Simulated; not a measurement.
# Bi3Ce2TeAu2, a composed functional: a self-consistent calculation at fixed positions

Program: an electronic-structure code (development build), plane waves with its own PAW datasets. The cell is a crystal's, with a point defect. It was generated, and needn't be a real material.

## Input

Lengths are in Å, energies in eV and positions fractional. Keys for the starting density, mixing and convergence are left out.

```yaml
crystal:
  lattice:
    - [4.515386, -0.029797, 0.057935]
    - [-0.029797, 4.574733, 0.001038]
    - [0.1244, 0.002228, 9.5068]
  atoms:
    - { symbol: Bi, position: [0.250442, 0.255475, 0.80188] }
    - { symbol: Bi, position: [0.756419, 0.762342, 0.166468] }
    - { symbol: Ce, position: [0.755003, 0.740246, 0.754606] }
    - { symbol: Ce, position: [0.263016, 0.257519, 0.240592] }
    - { symbol: Te, position: [0.767318, 0.236739, 0.493] }
    - { symbol: Bi, position: [0.27525, 0.748769, 0.512194] }
    - { symbol: Au, position: [0.752494, 0.248602, 0.990684] }
    - { symbol: Au, position: [0.259421, 0.759956, 0.012757] }
kpoints:
  mp_grid: { grid: [4, 4, 2], shift: [0.0, 0.0, 0.0] }
magnetization:
  spin_polarized: false
scf:
  occupations: { method: fermi_dirac }
  lower_state_search: standard
hamiltonian:
  pseudopotentials: { kind: paw }
  xc: { exchange: r2scan, correlation: pbe }
basis:
  ecutwfc: 500
```

## Result

- Free energy: -83728.1194 eV per cell, -10466.0149 eV per atom (its zero depends on the PAW datasets)
- Energy extrapolated to zero smearing: -83727.9550 eV per cell
- Valence electrons: 123
- k-points at the start of the run: 20
- Spin: not polarised

Electrons near each atom are the smooth valence density's integral over a sphere (radii in Å: Bi 1.40, Ce 1.40, Te 1.40, Au 1.40). The spheres may overlap, only waves up to 11 Å⁻¹ are summed, and the values aren't ionic charges.

| Atom | Electrons |
|---|---|
| Bi 1 | 13.01 |
| Bi 2 | 13.10 |
| Ce 3 | 9.37 |
| Ce 4 | 9.33 |
| Te 5 | 14.17 |
| Bi 6 | 12.93 |
| Au 7 | 18.01 |
| Au 8 | 18.04 |

Long-wave Fourier components of the smooth valence density, as its integral over the cell times exp(-iG·r), in electrons:

| h k l | d, Å | Re | Im |
|---|---|---|---|
| 0 0 1 | 9.504 | 19.5 | 1.18 |
| 0 0 2 | 4.752 | 24.2 | -4.68 |
| 0 1 0 | 4.574 | 1.67 | -1.29 |
| 1 0 0 | 4.514 | -1.03 | 1.42 |
| 0 1 1 | 4.123 | 6.16 | 1.64 |
| 0 1 -1 | 4.121 | -5.37 | 4.16 |
| 1 0 1 | 4.119 | 4.27 | 0.55 |
| 1 0 -1 | 4.037 | -4.52 | -0.05 |
| 1 0 2 | 3.316 | 5.54 | 4.44 |
| 0 1 2 | 3.297 | 19.7 | 0.15 |
| 0 1 -2 | 3.295 | -15.5 | 1.74 |
| 1 -1 0 | 3.234 | -16.1 | 3.53 |
| 1 0 -2 | 3.231 | -6.73 | 3.98 |
| 1 1 0 | 3.192 | 16.3 | -1.33 |

This state isn't known to be the ground state.
